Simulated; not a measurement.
# Te6Mo6Co, PBE: a self-consistent calculation at fixed positions

Program: an electronic-structure code (development build), plane waves with its own PAW datasets. The cell is a slab in vacuum. It was generated, and needn't be a real material.

## Input

Lengths are in Å, energies in eV and positions fractional. Keys for the starting density, mixing and convergence are left out.

```yaml
crystal:
  lattice:
    - [8.971464, 0.0, 0.0]
    - [4.116501, -7.876242, 0.0]
    - [0.0, 0.0, 14.949585]
  atoms:
    - { symbol: Te, position: [0.716309, 0.651792, 0.156202] }
    - { symbol: Te, position: [0.412295, 0.12748, 0.211849] }
    - { symbol: Mo, position: [0.716654, 0.364325, 0.093604] }
    - { symbol: Mo, position: [0.367866, 0.407752, 0.264131] }
    - { symbol: Co, position: [0.043506, 0.896879, 0.162576] }
    - { symbol: Mo, position: [0.455541, 0.586269, 0.143571] }
    - { symbol: Mo, position: [0.69867, 0.192689, 0.210443] }
    - { symbol: Te, position: [0.12821, 0.583501, 0.131235] }
    - { symbol: Te, position: [0.996589, 0.192516, 0.226484] }
    - { symbol: Te, position: [0.770894, 0.06346, 0.050957] }
    - { symbol: Te, position: [0.274943, 0.857738, 0.023628] }
    - { symbol: Mo, position: [0.46712, 0.289801, 0.062084] }
    - { symbol: Mo, position: [0.666733, 0.468056, 0.285724] }
kpoints:
  mp_grid: { grid: [3, 3, 1], shift: [0.0, 0.0, 0.0] }
magnetization:
  spin_polarized: false
scf:
  occupations: { method: fermi_dirac }
  lower_state_search: "off"
hamiltonian:
  pseudopotentials: { kind: paw }
  xc: pbe
basis:
  ecutwfc: 420
```

## Result

- Free energy: -76729.9410 eV per cell, -5902.3032 eV per atom (its zero depends on the PAW datasets)
- Energy extrapolated to zero smearing: -76729.6189 eV per cell
- Valence electrons: 197
- k-points at the start of the run: 5
- Spin: not polarised

Electrons near each atom are the smooth valence density's integral over a sphere (radii in Å: Te 1.40, Mo 1.40, Co 1.39). The spheres may overlap, only waves up to 11 Å⁻¹ are summed, and the values aren't ionic charges.

| Atom | Electrons |
|---|---|
| Te 1 | 14.22 |
| Te 2 | 14.23 |
| Mo 3 | 13.08 |
| Mo 4 | 12.61 |
| Co 5 | 16.30 |
| Mo 6 | 12.77 |
| Mo 7 | 12.93 |
| Te 8 | 14.10 |
| Te 9 | 14.13 |
| Te 10 | 14.38 |
| Te 11 | 13.98 |
| Mo 12 | 12.59 |
| Mo 13 | 12.56 |

Long-wave Fourier components of the smooth valence density, as its integral over the cell times exp(-iG·r), in electrons:

| h k l | d, Å | Re | Im |
|---|---|---|---|
| 0 0 1 | 14.950 | 95.8 | -140 |
| 1 0 0 | 7.951 | -21.8 | 12.0 |
| 0 1 0 | 7.876 | -11.0 | -25.9 |
| 1 1 0 | 7.637 | 54.2 | 15.3 |
| 0 0 2 | 7.475 | -39.2 | -97.1 |
| 1 0 1 | 7.020 | 3.85 | 16.4 |
| 1 0 -1 | 7.020 | -19.4 | -9.98 |
| 0 1 1 | 6.968 | -18.8 | 18.1 |
| 0 1 -1 | 6.968 | 31.7 | -15.5 |
| 1 1 1 | 6.801 | 39.6 | -18.5 |
| 1 1 -1 | 6.801 | 22.5 | 46.2 |
| 1 0 2 | 5.446 | 7.89 | -5.23 |
| 1 0 -2 | 5.446 | -7.59 | -5.45 |
| 0 1 2 | 5.422 | 20.5 | 25.2 |

This state isn't known to be the ground state.
